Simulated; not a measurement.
# H2Al2Sr, PBE: a self-consistent calculation at fixed positions

Program: an electronic-structure code (development build), plane waves with its own PAW datasets. The cell matches entry 1521079 of the Crystallography Open Database, at 1.017 times its volume per atom.

## Input

Lengths are in Å, energies in eV and positions fractional. Keys for the starting density, mixing and convergence are left out.

```yaml
crystal:
  lattice:
    - [2.275734, 3.941682, 0.0]
    - [-2.275734, 3.941682, 0.0]
    - [0.0, 0.0, 4.748702]
  atoms:
    - { symbol: H, position: [0.3333, 0.3334, 0.0976] }
    - { symbol: H, position: [0.6667, 0.6666, 0.9024] }
    - { symbol: Al, position: [0.3333, 0.3334, 0.4589] }
    - { symbol: Al, position: [0.6667, 0.6666, 0.5411] }
    - { symbol: Sr, position: [0.0, 0.0, 0.0] }
kpoints:
  mp_grid: { grid: [5, 5, 4], shift: [0.0, 0.0, 0.5] }
magnetization:
  spin_polarized: false
scf:
  occupations: { method: fermi_dirac }
  lower_state_search: "off"
hamiltonian:
  pseudopotentials: { kind: paw }
  xc: pbe
basis:
  ecutwfc: 420
```

## Result

- Free energy: -4652.4559 eV per cell, -930.4912 eV per atom (its zero depends on the PAW datasets)
- Energy extrapolated to zero smearing: -4652.4484 eV per cell
- Valence electrons: 18
- k-points at the start of the run: 30
- Spin: not polarised

Electrons near each atom are the smooth valence density's integral over a sphere (radii in Å: H 0.66, Al 1.40, Sr 1.40). The spheres may overlap, only waves up to 11 Å⁻¹ are summed, and the values aren't ionic charges.

| Atom | Electrons |
|---|---|
| H 1 | 0.67 |
| H 2 | 0.67 |
| Al 3 | 2.18 |
| Al 4 | 2.18 |
| Sr 5 | 8.01 |

Long-wave Fourier components of the smooth valence density, as its integral over the cell times exp(-iG·r), in electrons:

| h k l | d, Å | Re | Im |
|---|---|---|---|
| 0 0 1 | 4.749 | 5.17 | 0.00 |
| 0 1 0 | 3.942 | 4.02 | 0.00 |
| 1 1 0 | 3.942 | 4.02 | 0.00 |
| 1 0 0 | 3.942 | 4.02 | 0.00 |
| 0 1 1 | 3.033 | 3.57 | 0.00 |
| 0 1 -1 | 3.033 | 5.56 | 0.00 |
| 1 1 1 | 3.033 | 5.56 | 0.00 |
| 1 1 -1 | 3.033 | 3.57 | 0.00 |
| 1 0 1 | 3.033 | 3.57 | 0.00 |
| 1 0 -1 | 3.033 | 5.56 | 0.00 |
| 0 0 2 | 2.374 | 3.96 | 0.00 |
| 1 2 0 | 2.276 | 4.07 | 0.00 |
| 1 -1 0 | 2.276 | 4.07 | 0.00 |
| 2 1 0 | 2.276 | 4.07 | 0.00 |

This state isn't known to be the ground state.
